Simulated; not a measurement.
# Li2O, PBE with spin-orbit coupling: a self-consistent calculation at fixed positions

Program: an electronic-structure code (development build), plane waves with its own PAW datasets. The cell matches entry 9009059 of the Crystallography Open Database, at 0.984 times its volume per atom.

## Input

Lengths are in Å, energies in eV and positions fractional. Keys for the starting density, mixing and convergence are left out.

```yaml
crystal:
  lattice:
    - [0.0, 2.29723455, 2.29723455]
    - [2.29723455, 0.0, 2.29723455]
    - [2.29723455, 2.29723455, 0.0]
  atoms:
    - { symbol: Li, position: [0.25, 0.25, 0.25] }
    - { symbol: Li, position: [0.75, 0.75, 0.75] }
    - { symbol: O, position: [0.0, 0.0, 0.0] }
kpoints:
  mp_grid: { grid: [7, 7, 7], shift: [0.0, 0.0, 0.0] }
magnetization:
  noncollinear: true
  spin_orbit: true
scf:
  occupations: { method: gaussian, width: 0.1536 }
hamiltonian:
  pseudopotentials: { kind: paw_fr }
  xc: pbe
basis:
  ecutwfc: 420
```

## Result

- Free energy: -979.8603 eV per cell, -326.6201 eV per atom (its zero depends on the PAW datasets)
- Energy extrapolated to zero smearing: -979.8603 eV per cell
- Valence electrons: 12
- k-points at the start of the run: 20
- Spin: spinor wavefunctions, with every site's spin moment under 0.01 μB

Electrons near each atom are the smooth valence density's integral over a sphere (radii in Å: Li 1.40, O 0.95). The spheres may overlap, only waves up to 11 Å⁻¹ are summed, and the values aren't ionic charges.

| Atom | Electrons |
|---|---|
| Li 1 | 3.79 |
| Li 2 | 3.79 |
| O 3 | 5.72 |

Long-wave Fourier components of the smooth valence density, as its integral over the cell times exp(-iG·r), in electrons:

| h k l | d, Å | Re | Im |
|---|---|---|---|
| 0 0 1 | 2.653 | 4.22 | 0.00 |
| 0 1 0 | 2.653 | 4.22 | 0.00 |
| 1 0 0 | 2.653 | 4.22 | 0.00 |
| 1 1 1 | 2.653 | 4.22 | 0.00 |
| 0 1 1 | 2.297 | 0.34 | 0.00 |
| 1 0 1 | 2.297 | 0.34 | 0.00 |
| 1 1 0 | 2.297 | 0.34 | 0.00 |
| 0 1 -1 | 1.624 | 4.70 | 0.00 |
| 1 0 -1 | 1.624 | 4.70 | 0.00 |
| 1 1 2 | 1.624 | 4.70 | 0.00 |
| 1 -1 0 | 1.624 | 4.70 | 0.00 |
| 1 2 1 | 1.624 | 4.70 | 0.00 |
| 2 1 1 | 1.624 | 4.70 | 0.00 |
| 0 1 2 | 1.385 | 1.42 | 0.00 |

This state isn't known to be the ground state.
